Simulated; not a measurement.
# Nb3, PBE: a self-consistent calculation at fixed positions

Program: an electronic-structure code (development build), plane waves with its own PAW datasets. The cell is a slab in vacuum. It was generated, and needn't be a real material.

## Input

Lengths are in Å, energies in eV and positions fractional. Keys for the starting density, mixing and convergence are left out.

```yaml
crystal:
  lattice:
    - [2.970169, 0.0, 0.0]
    - [1.526742, -2.551617, 0.0]
    - [0.0, 0.0, 19.74278]
  atoms:
    - { symbol: Nb, position: [0.16842, 0.144603, 0.065343] }
    - { symbol: Nb, position: [0.480587, 0.503061, 0.182405] }
    - { symbol: Nb, position: [0.82301, 0.816057, 0.301697] }
kpoints:
  mp_grid: { grid: [7, 7, 1], shift: [0.0, 0.0, 0.0] }
magnetization:
  spin_polarized: false
scf:
  occupations: { method: fermi_dirac }
  lower_state_search: "off"
hamiltonian:
  pseudopotentials: { kind: paw }
  xc: pbe
basis:
  ecutwfc: 420
```

## Result

- Free energy: -13653.8878 eV per cell, -4551.2959 eV per atom (its zero depends on the PAW datasets)
- Energy extrapolated to zero smearing: -13653.7851 eV per cell
- Valence electrons: 39
- k-points at the start of the run: 25
- Spin: not polarised

Electrons near each atom are the smooth valence density's integral over a sphere (radii in Å: Nb 1.40). The spheres may overlap, only waves up to 11 Å⁻¹ are summed, and the values aren't ionic charges.

| Atom | Electrons |
|---|---|
| Nb 1 | 11.37 |
| Nb 2 | 11.52 |
| Nb 3 | 11.35 |

Long-wave Fourier components of the smooth valence density, as its integral over the cell times exp(-iG·r), in electrons:

| h k l | d, Å | Re | Im |
|---|---|---|---|
| 0 0 1 | 19.743 | 12.9 | -28.8 |
| 0 0 2 | 9.871 | -9.43 | -10.7 |
| 0 0 3 | 6.581 | 2.19 | -0.97 |
| 0 0 4 | 4.936 | 0.69 | -9.66 |
| 0 0 5 | 3.949 | -5.48 | -2.77 |
| 0 0 6 | 3.291 | 2.96 | -1.79 |
| 0 0 7 | 2.820 | -2.32 | -11.9 |
| 1 1 0 | 2.585 | -0.08 | -0.29 |
| 1 1 1 | 2.563 | 3.92 | -6.56 |
| 1 1 -1 | 2.563 | -1.01 | -4.87 |
| 0 1 0 | 2.552 | 0.01 | 0.80 |
| 1 0 0 | 2.549 | -0.41 | -0.54 |
| 0 1 1 | 2.531 | 3.16 | -3.82 |
| 0 1 -1 | 2.531 | -2.96 | -6.96 |

This state isn't known to be the ground state.
